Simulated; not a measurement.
# Ba2Hg2Ge2Se8, PBE: a self-consistent calculation at fixed positions

Program: an electronic-structure code (development build), plane waves with its own PAW datasets. The cell is strained, with displaced atoms. It was generated, and needn't be a real material.

## Input

Lengths are in Å, energies in eV and positions fractional. Keys for the starting density, mixing and convergence are left out.

```yaml
crystal:
  lattice:
    - [-11.608302, -0.060392, 0.10273]
    - [-0.060108, -5.223216, 3.359894]
    - [-0.000907, 5.23693, 3.382529]
  atoms:
    - { symbol: Ba, position: [0.989183, 0.993877, 0.993099] }
    - { symbol: Ba, position: [0.497166, 0.00805, 0.002882] }
    - { symbol: Hg, position: [0.754177, 0.603403, 0.268585] }
    - { symbol: Hg, position: [0.247991, 0.261274, 0.600064] }
    - { symbol: Ge, position: [0.747648, 0.275698, 0.696009] }
    - { symbol: Ge, position: [0.248639, 0.702974, 0.269962] }
    - { symbol: Se, position: [0.411855, 0.931709, 0.467921] }
    - { symbol: Se, position: [0.579687, 0.459902, 0.930637] }
    - { symbol: Se, position: [0.081873, 0.914646, 0.462345] }
    - { symbol: Se, position: [0.91778, 0.45774, 0.930018] }
    - { symbol: Se, position: [0.74673, 0.885693, 0.695377] }
    - { symbol: Se, position: [0.249869, 0.705243, 0.911514] }
    - { symbol: Se, position: [0.746562, 0.177463, 0.305631] }
    - { symbol: Se, position: [0.249647, 0.319529, 0.186531] }
kpoints:
  mp_grid: { grid: [2, 3, 3], shift: [0.5, 0.5, 0.5] }
magnetization:
  spin_polarized: false
scf:
  occupations: { method: fermi_dirac }
  lower_state_search: "off"
hamiltonian:
  pseudopotentials: { kind: paw }
  xc: pbe
basis:
  ecutwfc: 420
```

## Result

- Free energy: -91879.2473 eV per cell, -6562.8034 eV per atom (its zero depends on the PAW datasets)
- Energy extrapolated to zero smearing: -91879.2469 eV per cell
- Valence electrons: 216
- k-points at the start of the run: 9
- Spin: not polarised

Electrons near each atom are the smooth valence density's integral over a sphere (radii in Å: Ba 1.40, Hg 1.40, Ge 1.40, Se 1.40). The spheres may overlap, only waves up to 11 Å⁻¹ are summed, and the values aren't ionic charges.

| Atom | Electrons |
|---|---|
| Ba 1 | 7.36 |
| Ba 2 | 7.35 |
| Hg 3 | 18.59 |
| Hg 4 | 18.56 |
| Ge 5 | 13.12 |
| Ge 6 | 13.38 |
| Se 7 | 15.05 |
| Se 8 | 15.00 |
| Se 9 | 15.04 |
| Se 10 | 15.02 |
| Se 11 | 15.10 |
| Se 12 | 15.14 |
| Se 13 | 15.11 |
| Se 14 | 15.14 |

Long-wave Fourier components of the smooth valence density, as its integral over the cell times exp(-iG·r), in electrons:

| h k l | d, Å | Re | Im |
|---|---|---|---|
| 1 0 0 | 11.606 | 0.23 | -0.27 |
| 2 0 0 | 5.803 | -73.5 | 0.58 |
| 0 0 1 | 5.678 | -1.61 | -7.08 |
| 0 1 0 | 5.655 | -1.81 | -3.90 |
| 0 1 -1 | 5.230 | -52.1 | -1.76 |
| 1 1 0 | 5.126 | 9.43 | -7.42 |
| 1 0 1 | 5.119 | -11.2 | 8.19 |
| 1 0 -1 | 5.082 | 10.6 | 9.51 |
| 1 -1 0 | 5.043 | -11.2 | -11.6 |
| 1 1 -1 | 4.788 | 16.9 | 1.85 |
| 1 -1 1 | 4.749 | -17.9 | 4.11 |
| 2 1 0 | 4.093 | 20.2 | 11.6 |
| 2 0 1 | 4.077 | 23.3 | 16.1 |
| 2 0 -1 | 4.040 | 21.8 | -13.7 |

This state isn't known to be the ground state.
